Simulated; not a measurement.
# As2Na4Be, PBE: a self-consistent calculation at fixed positions

Program: an electronic-structure code (development build), plane waves with its own PAW datasets. The cell is a known structure type with other elements put in, at an estimated volume. It was generated, and needn't be a real material.

## Input

Lengths are in Å, energies in eV and positions fractional. Keys for the starting density, mixing and convergence are left out.

```yaml
crystal:
  lattice:
    - [4.929645, 0.0, 0.0]
    - [-2.464822, 4.269198, 0.0]
    - [0.0, -2.846129, 7.390348]
  atoms:
    - { symbol: As, position: [0.07885, 0.1577, 0.23655] }
    - { symbol: As, position: [0.92115, 0.8423, 0.76345] }
    - { symbol: Na, position: [0.37662, 0.75324, 0.12986] }
    - { symbol: Na, position: [0.62338, 0.24676, 0.87014] }
    - { symbol: Na, position: [0.20862, 0.41724, 0.62586] }
    - { symbol: Na, position: [0.79138, 0.58276, 0.37414] }
    - { symbol: Be, position: [0.0, 0.0, 0.0] }
kpoints:
  mp_grid: { grid: [4, 5, 3], shift: [0.0, 0.5, 0.0] }
magnetization:
  spin_polarized: false
scf:
  occupations: { method: fermi_dirac }
  lower_state_search: "off"
hamiltonian:
  pseudopotentials: { kind: paw }
  xc: pbe
basis:
  ecutwfc: 420
```

## Result

- Free energy: -15751.4867 eV per cell, -2250.2124 eV per atom (its zero depends on the PAW datasets)
- Energy extrapolated to zero smearing: -15751.4864 eV per cell
- Valence electrons: 68
- k-points at the start of the run: 31
- Spin: not polarised

Electrons near each atom are the smooth valence density's integral over a sphere (radii in Å: As 1.40, Na 1.40, Be 1.31). The spheres may overlap, only waves up to 11 Å⁻¹ are summed, and the values aren't ionic charges.

| Atom | Electrons |
|---|---|
| As 1 | 14.41 |
| As 2 | 14.41 |
| Na 3 | 8.30 |
| Na 4 | 8.30 |
| Na 5 | 8.30 |
| Na 6 | 8.30 |
| Be 7 | 3.71 |

Long-wave Fourier components of the smooth valence density, as its integral over the cell times exp(-iG·r), in electrons:

| h k l | d, Å | Re | Im |
|---|---|---|---|
| 0 0 1 | 7.390 | 3.71 | 0.00 |
| 0 1 -1 | 4.192 | 15.8 | 0.00 |
| 1 0 0 | 4.192 | 15.8 | 0.00 |
| 1 -1 0 | 4.192 | 15.8 | 0.00 |
| 0 1 0 | 3.984 | 1.69 | 0.00 |
| 1 0 -1 | 3.984 | 1.70 | 0.00 |
| 1 -1 1 | 3.984 | 1.70 | 0.00 |
| 0 0 2 | 3.695 | -22.9 | 0.00 |
| 0 1 -2 | 3.382 | -14.8 | 0.00 |
| 1 0 1 | 3.382 | -14.8 | 0.00 |
| 1 -1 -1 | 3.382 | -14.8 | 0.00 |
| 0 1 1 | 3.075 | 7.42 | 0.00 |
| 1 0 -2 | 3.075 | 7.42 | 0.00 |
| 1 -1 2 | 3.075 | 7.42 | 0.00 |

This state isn't known to be the ground state.
